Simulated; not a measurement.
# K2Re4, PBE with spin-orbit coupling: a self-consistent calculation at fixed positions

Program: an electronic-structure code (development build), plane waves with its own PAW datasets. The cell is a known structure type with other elements put in, at an estimated volume. It was generated, and needn't be a real material.

## Input

Lengths are in Å, energies in eV and positions fractional. Keys for the starting density, mixing and convergence are left out.

```yaml
crystal:
  lattice:
    - [0.0, 4.024111, 4.024111]
    - [4.024111, 0.0, 4.024111]
    - [4.024111, 4.024111, 0.0]
  atoms:
    - { symbol: K, position: [0.0, 0.0, 0.0] }
    - { symbol: K, position: [0.25, 0.25, 0.25] }
    - { symbol: Re, position: [0.625, 0.625, 0.625] }
    - { symbol: Re, position: [0.125, 0.625, 0.625] }
    - { symbol: Re, position: [0.625, 0.625, 0.125] }
    - { symbol: Re, position: [0.625, 0.125, 0.625] }
kpoints:
  mp_grid: { grid: [4, 4, 4], shift: [0.0, 0.0, 0.0] }
magnetization:
  noncollinear: true
  spin_orbit: true
scf:
  occupations: { method: fermi_dirac }
hamiltonian:
  pseudopotentials: { kind: paw_fr }
  xc: pbe
basis:
  ecutwfc: 420
```

## Result

- Free energy: -46646.9413 eV per cell, -7774.4902 eV per atom (its zero depends on the PAW datasets)
- Energy extrapolated to zero smearing: -46646.8394 eV per cell
- Valence electrons: 78
- k-points at the start of the run: 8
- Spin: spinor wavefunctions, with every site's spin moment under 0.01 μB

Electrons near each atom are the smooth valence density's integral over a sphere (radii in Å: K 1.40, Re 1.40). The spheres may overlap, only waves up to 11 Å⁻¹ are summed, and the values aren't ionic charges.

| Atom | Electrons |
|---|---|
| K 1 | 8.02 |
| K 2 | 8.02 |
| Re 3 | 13.38 |
| Re 4 | 13.38 |
| Re 5 | 13.38 |
| Re 6 | 13.38 |

Long-wave Fourier components of the smooth valence density, as its integral over the cell times exp(-iG·r), in electrons:

| h k l | d, Å | Re | Im |
|---|---|---|---|
| 0 0 1 | 4.647 | -9.36 | 9.36 |
| 0 1 0 | 4.647 | -9.36 | 9.36 |
| 1 0 0 | 4.647 | -9.36 | 9.36 |
| 1 1 1 | 4.647 | -9.36 | -9.36 |
| 0 1 -1 | 2.845 | 9.65 | 0.00 |
| 1 0 -1 | 2.845 | 9.65 | 0.00 |
| 1 1 2 | 2.845 | 9.65 | 0.00 |
| 1 2 1 | 2.845 | 9.65 | 0.00 |
| 1 -1 0 | 2.845 | 9.65 | 0.00 |
| 2 1 1 | 2.845 | 9.65 | 0.00 |
| 0 1 2 | 2.427 | 12.8 | 12.8 |
| 0 2 1 | 2.427 | 12.8 | 12.8 |
| 1 0 2 | 2.427 | 12.8 | 12.8 |
| 1 1 -1 | 2.427 | 12.8 | -12.8 |

This state isn't known to be the ground state.
